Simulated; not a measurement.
# Sn3Rh3Ho3, PBE +U: a self-consistent calculation at fixed positions

Program: an electronic-structure code (development build), plane waves with its own PAW datasets. The cell is strained, with displaced atoms. It was generated, and needn't be a real material.

## Input

Lengths are in Å, energies in eV and positions fractional. Keys for the starting density, mixing and convergence are left out.

```yaml
crystal:
  lattice:
    - [3.782273, 6.517367, 0.001432]
    - [-3.783062, 6.517823, 0.007176]
    - [-0.002871, 0.002484, 3.771175]
  atoms:
    - { symbol: Sn, position: [0.747978, 0.252347, 0.483206] }
    - { symbol: Sn, position: [0.261995, 0.008215, 0.506404] }
    - { symbol: Sn, position: [0.986309, 0.745552, 0.506642] }
    - { symbol: Rh, position: [0.989611, 0.00476, 0.00978], spin: 1.0 }
    - { symbol: Ho, position: [0.394907, 0.597309, 0.010645], spin: -4.0 }
    - { symbol: Ho, position: [0.601022, 0.004529, 0.986708], spin: 4.0 }
    - { symbol: Ho, position: [0.005054, 0.394158, 0.002511], spin: -4.0 }
    - { symbol: Rh, position: [0.334385, 0.333111, 0.485421], spin: 1.0 }
    - { symbol: Rh, position: [0.652024, 0.67785, 0.489502], spin: -1.0 }
kpoints:
  mp_grid: { grid: [3, 3, 5], shift: [0.5, 0.5, 0.0] }
magnetization:
  spin_polarized: true
scf:
  occupations: { method: fermi_dirac, width: 0.1002 }
hamiltonian:
  pseudopotentials: { kind: paw }
  xc: pbe
  hubbard:
    projectors: atomic
    sites:
      - { species: Ho, l: f, u_eff: 4.47 }
      - { species: Rh, l: d, u_eff: 0.99 }
basis:
  ecutwfc: 420
```

## Result

- Free energy: -71243.8066 eV per cell, -7915.9785 eV per atom (its zero depends on the PAW datasets)
- Energy extrapolated to zero smearing: -71243.7209 eV per cell
- Valence electrons: 156
- k-points at the start of the run: 23
- Spin: collinear
- Total spin moment of the cell: about -4.1 μB

Electrons near each atom are the smooth valence density's integral over a sphere (radii in Å: Sn 1.40, Rh 1.40, Ho 1.40). The spheres may overlap, only waves up to 11 Å⁻¹ are summed, and the values aren't ionic charges. The spin moments are the program's own, from other spheres that don't overlap.

| Atom | Electrons | Spin moment, μB |
|---|---|---|
| Sn 1 | 12.46 | 0.00 |
| Sn 2 | 12.42 | 0.00 |
| Sn 3 | 12.42 | 0.00 |
| Rh 4 | 16.51 | 0.00 |
| Ho 5 | 18.80 | -4.01 |
| Ho 6 | 18.86 | 4.01 |
| Ho 7 | 18.81 | -4.01 |
| Rh 8 | 16.34 | 0.01 |
| Rh 9 | 16.31 | 0.01 |

Long-wave Fourier components of the smooth valence density, as its integral over the cell times exp(-iG·r), in electrons:

| h k l | d, Å | Re | Im |
|---|---|---|---|
| 0 1 0 | 6.543 | 1.34 | -1.93 |
| 1 0 0 | 6.543 | -1.34 | 0.42 |
| 1 1 0 | 6.518 | -1.49 | 1.77 |
| 1 -1 0 | 3.783 | 8.45 | 16.9 |
| 0 0 1 | 3.771 | 4.34 | -3.01 |
| 1 2 0 | 3.768 | 5.71 | 11.6 |
| 2 1 0 | 3.768 | 6.06 | -9.84 |
| 0 2 0 | 3.272 | 12.1 | -1.31 |
| 2 0 0 | 3.271 | 15.0 | 2.58 |
| 0 1 1 | 3.270 | 4.29 | 1.29 |
| 1 0 -1 | 3.268 | 7.97 | -0.39 |
| 1 0 1 | 3.266 | 7.39 | -0.01 |
| 1 1 1 | 3.266 | 7.20 | -1.00 |
| 0 1 -1 | 3.265 | 6.47 | -3.99 |

This state isn't known to be the ground state. An open f shell has many self-consistent states, and a run often ends in a higher one.
